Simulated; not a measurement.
# CoO2HNb2P2S2, r2SCAN +U: a self-consistent calculation at fixed positions

Program: an electronic-structure code (development build), plane waves with its own PAW datasets. The cell is a stack of two films. It was generated, and needn't be a real material.

## Input

Lengths are in Å, energies in eV and positions fractional. Keys for the starting density, mixing and convergence are left out.

```yaml
crystal:
  lattice:
    - [3.768139, -0.010412, 0.005407]
    - [-0.717597, 2.931914, -0.01174]
    - [0.016466, -0.04187, 11.407738]
  atoms:
    - { symbol: Co, position: [0.300966, 0.931663, 0.08961], spin: 3.0 }
    - { symbol: O, position: [0.648348, 0.615912, 0.135665], spin: 0.0 }
    - { symbol: O, position: [0.977116, 0.261085, 0.028157], spin: 0.0 }
    - { symbol: H, position: [0.628365, 0.591444, 0.204563], spin: 0.0 }
    - { symbol: Nb, position: [0.710719, 0.575745, 0.682246], spin: 1.0 }
    - { symbol: Nb, position: [0.721794, 0.59296, 0.316861], spin: 1.0 }
    - { symbol: P, position: [0.451895, 0.10407, 0.501986], spin: 0.0 }
    - { symbol: P, position: [0.029564, 0.094875, 0.501612], spin: 0.0 }
    - { symbol: S, position: [0.209361, 0.569256, 0.816876], spin: 0.0 }
    - { symbol: S, position: [0.751517, 0.093218, 0.932501], spin: 0.0 }
kpoints:
  mp_grid: { grid: [5, 6, 2], shift: [0.0, 0.0, 0.5] }
magnetization:
  spin_polarized: true
scf:
  occupations: { method: fermi_dirac }
hamiltonian:
  pseudopotentials: { kind: paw }
  xc: r2scan
  hubbard:
    projectors: all-electron-ortho-atomic
    sites: [{ species: Co, l: d, u_eff: 6.86 }]
basis:
  ecutwfc: 500
```

## Result

- Free energy: -18722.7053 eV per cell, -1872.2705 eV per atom (its zero depends on the PAW datasets)
- Energy extrapolated to zero smearing: -18722.6273 eV per cell
- Valence electrons: 78
- k-points at the start of the run: 30
- Spin: collinear
- Total spin moment of the cell: about 2.5 μB

Electrons near each atom are the smooth valence density's integral over a sphere (radii in Å: Co 1.39, O 0.95, H 0.66, Nb 1.40, P 1.39, S 1.32). The spheres may overlap, only waves up to 11 Å⁻¹ are summed, and the values aren't ionic charges. The spin moments are the program's own, from other spheres that don't overlap.

| Atom | Electrons | Spin moment, μB |
|---|---|---|
| Co 1 | 16.72 | 2.44 |
| O 2 | 6.17 | 0.00 |
| O 3 | 6.19 | -0.01 |
| H 4 | 2.00 | 0.00 |
| Nb 5 | 11.37 | 0.10 |
| Nb 6 | 11.68 | -0.03 |
| P 7 | 5.98 | 0.00 |
| P 8 | 5.91 | 0.00 |
| S 9 | 5.55 | -0.01 |
| S 10 | 6.97 | -0.02 |

Eigenvalues of the Hubbard occupation matrices (spin up; spin down):

- Co 1 3d: 0.98 0.99 1.00 1.00 1.00; 0.04 0.07 0.20 0.99 0.99

Long-wave Fourier components of the smooth valence density, as its integral over the cell times exp(-iG·r), in electrons:

| h k l | d, Å | Re | Im |
|---|---|---|---|
| 0 0 1 | 11.408 | 11.9 | -7.62 |
| 0 0 2 | 5.704 | 3.74 | -14.7 |
| 0 0 3 | 3.803 | 6.37 | -15.8 |
| 1 0 0 | 3.658 | -5.39 | 6.90 |
| 1 0 1 | 3.484 | -0.89 | -6.58 |
| 1 0 -1 | 3.482 | 2.22 | -15.0 |
| 1 0 2 | 3.080 | -2.16 | -6.10 |
| 1 0 -2 | 3.078 | 11.4 | -17.7 |
| 0 1 0 | 2.930 | -1.57 | 8.31 |
| 0 0 4 | 2.852 | -7.18 | -10.9 |
| 0 1 -1 | 2.843 | 4.88 | 5.03 |
| 0 1 1 | 2.833 | 14.0 | -3.76 |
| 1 0 3 | 2.637 | -8.50 | 15.3 |
| 1 0 -3 | 2.635 | 15.0 | 10.2 |

This state isn't known to be the ground state.
